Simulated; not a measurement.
# I4Tl2Ag2, r2SCAN: a self-consistent calculation at fixed positions

Program: an electronic-structure code (development build), plane waves with its own PAW datasets. The cell matches entry 1509391 of the Crystallography Open Database, at 1.036 times its volume per atom.

## Input

Lengths are in Å, energies in eV and positions fractional. Keys for the starting density, mixing and convergence are left out.

```yaml
crystal:
  lattice:
    - [-4.218869, 4.218869, 3.874885]
    - [4.218869, -4.218869, 3.874885]
    - [4.218869, 4.218869, -3.874885]
  atoms:
    - { symbol: I, position: [0.682, 0.182, 0.864] }
    - { symbol: I, position: [0.182, 0.318, 0.5] }
    - { symbol: I, position: [0.318, 0.818, 0.136] }
    - { symbol: I, position: [0.818, 0.682, 0.5] }
    - { symbol: Tl, position: [0.25, 0.25, 0.0] }
    - { symbol: Tl, position: [0.75, 0.75, 0.0] }
    - { symbol: Ag, position: [0.25, 0.75, 0.5] }
    - { symbol: Ag, position: [0.75, 0.25, 0.5] }
kpoints:
  mp_grid: { grid: [3, 3, 3], shift: [0.5, 0.5, 0.5] }
magnetization:
  spin_polarized: false
scf:
  occupations: { method: fermi_dirac, width: 0.0504 }
  lower_state_search: "off"
hamiltonian:
  pseudopotentials: { kind: paw }
  xc: r2scan
basis:
  ecutwfc: 500
```

## Result

- Free energy: -68241.4245 eV per cell, -8530.1781 eV per atom (its zero depends on the PAW datasets)
- Energy extrapolated to zero smearing: -68241.4245 eV per cell
- Valence electrons: 132
- k-points at the start of the run: 6
- Spin: not polarised

Electrons near each atom are the smooth valence density's integral over a sphere (radii in Å: I 1.40, Tl 1.40, Ag 1.40). The spheres may overlap, only waves up to 11 Å⁻¹ are summed, and the values aren't ionic charges.

| Atom | Electrons |
|---|---|
| I 1 | 15.09 |
| I 2 | 15.09 |
| I 3 | 15.09 |
| I 4 | 15.09 |
| Tl 5 | 11.11 |
| Tl 6 | 11.11 |
| Ag 7 | 17.92 |
| Ag 8 | 17.92 |

Long-wave Fourier components of the smooth valence density, as its integral over the cell times exp(-iG·r), in electrons:

| h k l | d, Å | Re | Im |
|---|---|---|---|
| 0 0 1 | 5.966 | -22.5 | 0.00 |
| 1 -1 0 | 5.966 | -22.5 | 0.00 |
| 1 -1 1 | 4.219 | 15.0 | 0.00 |
| 1 -1 -1 | 4.219 | 15.0 | 0.00 |
| 1 1 -1 | 3.875 | 2.30 | 0.00 |
| 0 1 1 | 3.393 | 30.6 | 0.00 |
| 0 1 -2 | 3.393 | -30.6 | 0.00 |
| 1 0 1 | 3.393 | -30.6 | 0.00 |
| 1 0 -2 | 3.393 | 30.6 | 0.00 |
| 1 -2 1 | 3.393 | 30.6 | 0.00 |
| 1 -2 0 | 3.393 | -30.6 | 0.00 |
| 2 -1 0 | 3.393 | 30.6 | 0.00 |
| 2 -1 -1 | 3.393 | -30.6 | 0.00 |
| 1 1 0 | 3.250 | 4.32 | 0.00 |

This state isn't known to be the ground state.
